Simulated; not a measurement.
# Cu4F8, r2SCAN +U: a self-consistent calculation at fixed positions

Program: an electronic-structure code (development build), plane waves with its own PAW datasets. The cell matches entry 9009094 of the Crystallography Open Database, at 1.012 times its volume per atom.

## Input

Lengths are in Å, energies in eV and positions fractional. Keys for the starting density, mixing and convergence are left out.

```yaml
crystal:
  lattice:
    - [4.22185728, 0.0, 3.31123757]
    - [0.0, 4.55887242, 0.0]
    - [4.99630326, 0.0, -3.31123757]
  atoms:
    - { symbol: Cu, position: [0.0, 0.0, 0.0] }
    - { symbol: Cu, position: [0.5, 0.0, 0.5] }
    - { symbol: Cu, position: [0.0, 0.5, 0.5] }
    - { symbol: Cu, position: [0.5, 0.5, 0.0] }
    - { symbol: F, position: [0.172, 0.3, 0.128] }
    - { symbol: F, position: [0.672, 0.3, 0.628] }
    - { symbol: F, position: [0.328, 0.8, 0.872] }
    - { symbol: F, position: [0.828, 0.8, 0.372] }
    - { symbol: F, position: [0.328, 0.7, 0.372] }
    - { symbol: F, position: [0.828, 0.7, 0.872] }
    - { symbol: F, position: [0.172, 0.2, 0.628] }
    - { symbol: F, position: [0.672, 0.2, 0.128] }
kpoints:
  mp_grid: { grid: [4, 4, 3], shift: [0.5, 0.5, 0.5] }
magnetization:
  spin_polarized: true
scf:
  occupations: { method: fermi_dirac }
hamiltonian:
  pseudopotentials: { kind: paw }
  xc: r2scan
  hubbard:
    projectors: all-electron-ortho-atomic
    sites: [{ species: Cu, l: d, u: 3.82, j: 0.77 }]
basis:
  ecutwfc: 500
```

## Result

- Free energy: -33000.2469 eV per cell, -2750.0206 eV per atom (its zero depends on the PAW datasets)
- Energy extrapolated to zero smearing: -33000.2469 eV per cell
- Valence electrons: 132
- k-points at the start of the run: 24 (the crystal's symmetry wasn't imposed)
- Spin: collinear
- Total spin moment of the cell: about 0.0 μB

Electrons near each atom are the smooth valence density's integral over a sphere (radii in Å: Cu 1.40, F 0.96). The spheres may overlap, only waves up to 11 Å⁻¹ are summed, and the values aren't ionic charges. The spin moments are the program's own, from other spheres that don't overlap.

| Atom | Electrons | Spin moment, μB |
|---|---|---|
| Cu 1 | 18.77 | -0.80 |
| Cu 2 | 18.77 | 0.80 |
| Cu 3 | 18.77 | -0.80 |
| Cu 4 | 18.77 | 0.80 |
| F 5 | 6.76 | 0.00 |
| F 6 | 6.76 | 0.00 |
| F 7 | 6.76 | 0.00 |
| F 8 | 6.76 | 0.00 |
| F 9 | 6.76 | 0.00 |
| F 10 | 6.76 | 0.00 |
| F 11 | 6.76 | 0.00 |
| F 12 | 6.76 | 0.00 |

Long-wave Fourier components of the smooth valence density, as its integral over the cell times exp(-iG·r), in electrons:

| h k l | d, Å | Re | Im |
|---|---|---|---|
| 1 1 1 | 3.230 | 63.4 | 0.00 |
| 1 -1 1 | 3.230 | 63.4 | 0.00 |
| 0 0 2 | 2.844 | 54.4 | 0.00 |
| 1 1 -1 | 2.679 | 42.3 | 0.00 |
| 1 -1 -1 | 2.679 | 42.3 | 0.00 |
| 2 0 0 | 2.546 | 31.1 | 0.00 |
| 0 1 2 | 2.413 | -36.1 | 0.00 |
| 0 1 -2 | 2.413 | 36.1 | 0.00 |
| 2 0 2 | 2.289 | 20.6 | 0.00 |
| 0 2 0 | 2.279 | 20.6 | 0.00 |
| 2 1 0 | 2.223 | -28.2 | 0.00 |
| 2 -1 0 | 2.223 | 28.2 | 0.00 |
| 2 1 2 | 2.046 | 18.5 | 0.00 |
| 2 -1 2 | 2.046 | -18.5 | 0.00 |

This state isn't known to be the ground state.
